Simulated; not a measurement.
# Na5SCoO2, PBE: a self-consistent calculation at fixed positions

Program: an electronic-structure code (development build), plane waves with its own PAW datasets. The cell is strained, with displaced atoms. It was generated, and needn't be a real material.

## Input

Lengths are in Å, energies in eV and positions fractional. Keys for the starting density, mixing and convergence are left out.

```yaml
crystal:
  lattice:
    - [4.663084, 0.001851, -0.020315]
    - [0.001851, 4.653751, 0.078505]
    - [-0.035594, 0.137546, 8.079009]
  atoms:
    - { symbol: Na, position: [0.007463, 0.985543, 0.485817] }
    - { symbol: S, position: [0.513217, 0.463058, 0.476218] }
    - { symbol: Na, position: [0.07821, 0.49924, 0.255112] }
    - { symbol: Na, position: [0.515689, 0.949711, 0.252714] }
    - { symbol: Na, position: [0.965044, 0.495604, 0.738994] }
    - { symbol: Na, position: [0.522707, 0.960109, 0.760168] }
    - { symbol: Co, position: [0.928561, 0.938104, 0.026862] }
    - { symbol: O, position: [0.00041, 0.01928, 0.237472] }
    - { symbol: O, position: [0.010041, 0.952392, 0.793401] }
kpoints:
  mp_grid: { grid: [4, 4, 3], shift: [0.5, 0.0, 0.0] }
magnetization:
  spin_polarized: false
scf:
  occupations: { method: fermi_dirac }
  lower_state_search: "off"
hamiltonian:
  pseudopotentials: { kind: paw }
  xc: pbe
basis:
  ecutwfc: 420
```

## Result

- Free energy: -14597.9913 eV per cell, -1621.9990 eV per atom (its zero depends on the PAW datasets)
- Energy extrapolated to zero smearing: -14597.8186 eV per cell
- Valence electrons: 80
- k-points at the start of the run: 24
- Spin: not polarised

Electrons near each atom are the smooth valence density's integral over a sphere (radii in Å: Na 1.40, S 1.32, Co 1.39, O 0.95). The spheres may overlap, only waves up to 11 Å⁻¹ are summed, and the values aren't ionic charges.

| Atom | Electrons |
|---|---|
| Na 1 | 8.49 |
| S 2 | 5.24 |
| Na 3 | 8.40 |
| Na 4 | 8.41 |
| Na 5 | 8.35 |
| Na 6 | 8.33 |
| Co 7 | 16.93 |
| O 8 | 5.67 |
| O 9 | 5.58 |

Long-wave Fourier components of the smooth valence density, as its integral over the cell times exp(-iG·r), in electrons:

| h k l | d, Å | Re | Im |
|---|---|---|---|
| 0 0 1 | 8.075 | 3.67 | -4.56 |
| 1 0 0 | 4.663 | 26.5 | 6.04 |
| 0 1 0 | 4.652 | 27.0 | 10.3 |
| 0 1 1 | 4.091 | 11.8 | 3.62 |
| 1 0 -1 | 4.053 | 14.0 | 7.74 |
| 0 0 2 | 4.038 | -14.5 | 0.32 |
| 1 0 1 | 4.023 | 5.99 | 4.47 |
| 0 1 -1 | 3.973 | 12.9 | 8.47 |
| 1 1 0 | 3.295 | 1.74 | 10.3 |
| 1 -1 0 | 3.292 | 6.53 | 5.13 |
| 0 1 2 | 3.102 | 7.85 | 0.03 |
| 1 -1 -1 | 3.081 | -1.64 | 6.47 |
| 1 1 1 | 3.070 | 4.87 | 5.47 |
| 1 0 -2 | 3.066 | 4.77 | 8.86 |

This state isn't known to be the ground state.
